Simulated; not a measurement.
# SrSn2Cu2, PBE: a self-consistent calculation at fixed positions

Program: an electronic-structure code (development build), plane waves with its own PAW datasets. The cell is a known structure type with other elements put in, then strained and with its atoms displaced. It was generated, and needn't be a real material.

## Input

Lengths are in Å, energies in eV and positions fractional. Keys for the starting density, mixing and convergence are left out.

```yaml
crystal:
  lattice:
    - [-0.008391, 4.545243, -0.017398]
    - [4.588302, -0.008391, -0.029686]
    - [2.327239, 2.290276, -5.74271]
  atoms:
    - { symbol: Sr, position: [0.005919, 0.013616, 0.994127] }
    - { symbol: Sn, position: [0.360719, 0.388255, 0.255878] }
    - { symbol: Sn, position: [0.561633, 0.619871, 0.766661] }
    - { symbol: Cu, position: [0.747105, 0.238585, 0.520507] }
    - { symbol: Cu, position: [0.253349, 0.778571, 0.501882] }
kpoints:
  mp_grid: { grid: [4, 4, 3], shift: [0.0, 0.0, 0.5] }
magnetization:
  spin_polarized: false
scf:
  occupations: { method: fermi_dirac }
  lower_state_search: "off"
hamiltonian:
  pseudopotentials: { kind: paw }
  xc: pbe
basis:
  ecutwfc: 420
```

## Result

- Free energy: -28844.2718 eV per cell, -5768.8544 eV per atom (its zero depends on the PAW datasets)
- Energy extrapolated to zero smearing: -28844.2453 eV per cell
- Valence electrons: 76
- k-points at the start of the run: 26
- Spin: not polarised

Electrons near each atom are the smooth valence density's integral over a sphere (radii in Å: Sr 1.40, Sn 1.40, Cu 1.40). The spheres may overlap, only waves up to 11 Å⁻¹ are summed, and the values aren't ionic charges.

| Atom | Electrons |
|---|---|
| Sr 1 | 8.03 |
| Sn 2 | 12.35 |
| Sn 3 | 12.38 |
| Cu 4 | 18.37 |
| Cu 5 | 18.40 |

Long-wave Fourier components of the smooth valence density, as its integral over the cell times exp(-iG·r), in electrons:

| h k l | d, Å | Re | Im |
|---|---|---|---|
| 0 0 1 | 5.719 | -26.4 | 2.70 |
| 0 1 1 | 4.277 | -10.1 | 1.35 |
| 0 1 0 | 4.239 | -5.01 | -0.37 |
| 1 0 1 | 4.235 | -7.51 | -2.13 |
| 1 0 0 | 4.213 | -10.5 | -4.27 |
| 1 -1 0 | 3.235 | -8.29 | 3.28 |
| 1 1 1 | 3.223 | -7.94 | 5.86 |
| 0 1 2 | 2.951 | 15.8 | -1.97 |
| 1 0 2 | 2.932 | 19.4 | 1.03 |
| 0 1 -1 | 2.914 | 9.24 | -0.17 |
| 1 0 -1 | 2.910 | 15.1 | 2.59 |
| 0 0 2 | 2.859 | 16.8 | -1.43 |
| 1 1 2 | 2.825 | 29.8 | -5.91 |
| 1 -1 -1 | 2.820 | 34.2 | 4.17 |

This state isn't known to be the ground state.
